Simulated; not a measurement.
# Cl2As2Zr2, a composed functional: a self-consistent calculation at fixed positions

Program: an electronic-structure code (development build), plane waves with its own PAW datasets. The cell is a known structure type with other elements put in, at an estimated volume. It was generated, and needn't be a real material.

## Input

Lengths are in Å, energies in eV and positions fractional. Keys for the starting density, mixing and convergence are left out.

```yaml
crystal:
  lattice:
    - [1.928214, 3.339763, 0.0]
    - [-1.928214, 3.339763, 0.0]
    - [0.0, -2.226509, 9.870346]
  atoms:
    - { symbol: Cl, position: [0.3868, 0.3868, 0.1604] }
    - { symbol: Cl, position: [0.6132, 0.6132, 0.8396] }
    - { symbol: As, position: [0.2039, 0.2039, 0.6117] }
    - { symbol: As, position: [0.7961, 0.7961, 0.3883] }
    - { symbol: Zr, position: [0.1194, 0.1194, 0.3582] }
    - { symbol: Zr, position: [0.8806, 0.8806, 0.6418] }
kpoints:
  mp_grid: { grid: [5, 5, 2], shift: [0.5, 0.5, 0.0] }
magnetization:
  spin_polarized: false
scf:
  occupations: { method: fermi_dirac }
  lower_state_search: "off"
hamiltonian:
  pseudopotentials: { kind: paw }
  xc: { exchange: r2scan, correlation: pbesol }
basis:
  ecutwfc: 500
```

## Result

- Free energy: -20318.0627 eV per cell, -3386.3438 eV per atom (its zero depends on the PAW datasets)
- Energy extrapolated to zero smearing: -20318.0538 eV per cell
- Valence electrons: 68
- k-points at the start of the run: 18
- Spin: not polarised

Electrons near each atom are the smooth valence density's integral over a sphere (radii in Å: Cl 1.28, As 1.40, Zr 1.40). The spheres may overlap, only waves up to 11 Å⁻¹ are summed, and the values aren't ionic charges.

| Atom | Electrons |
|---|---|
| Cl 1 | 6.21 |
| Cl 2 | 6.21 |
| As 3 | 15.34 |
| As 4 | 15.34 |
| Zr 5 | 10.78 |
| Zr 6 | 10.78 |

Long-wave Fourier components of the smooth valence density, as its integral over the cell times exp(-iG·r), in electrons:

| h k l | d, Å | Re | Im |
|---|---|---|---|
| 0 0 1 | 9.870 | -28.7 | 0.00 |
| 0 0 2 | 4.935 | -3.93 | 0.00 |
| 1 1 -1 | 3.319 | 9.78 | 0.00 |
| 0 1 0 | 3.319 | 9.78 | 0.00 |
| 1 0 0 | 3.319 | 9.78 | 0.00 |
| 0 0 3 | 3.290 | 14.8 | 0.00 |
| 0 1 -1 | 3.258 | -16.0 | 0.00 |
| 1 1 0 | 3.258 | -16.0 | 0.00 |
| 1 0 -1 | 3.258 | -16.0 | 0.00 |
| 0 1 1 | 3.044 | -10.6 | 0.00 |
| 1 0 1 | 3.044 | -10.6 | 0.00 |
| 1 1 -2 | 3.044 | -10.6 | 0.00 |
| 0 1 -2 | 2.909 | 16.7 | 0.00 |
| 1 0 -2 | 2.909 | 16.7 | 0.00 |

This state isn't known to be the ground state.
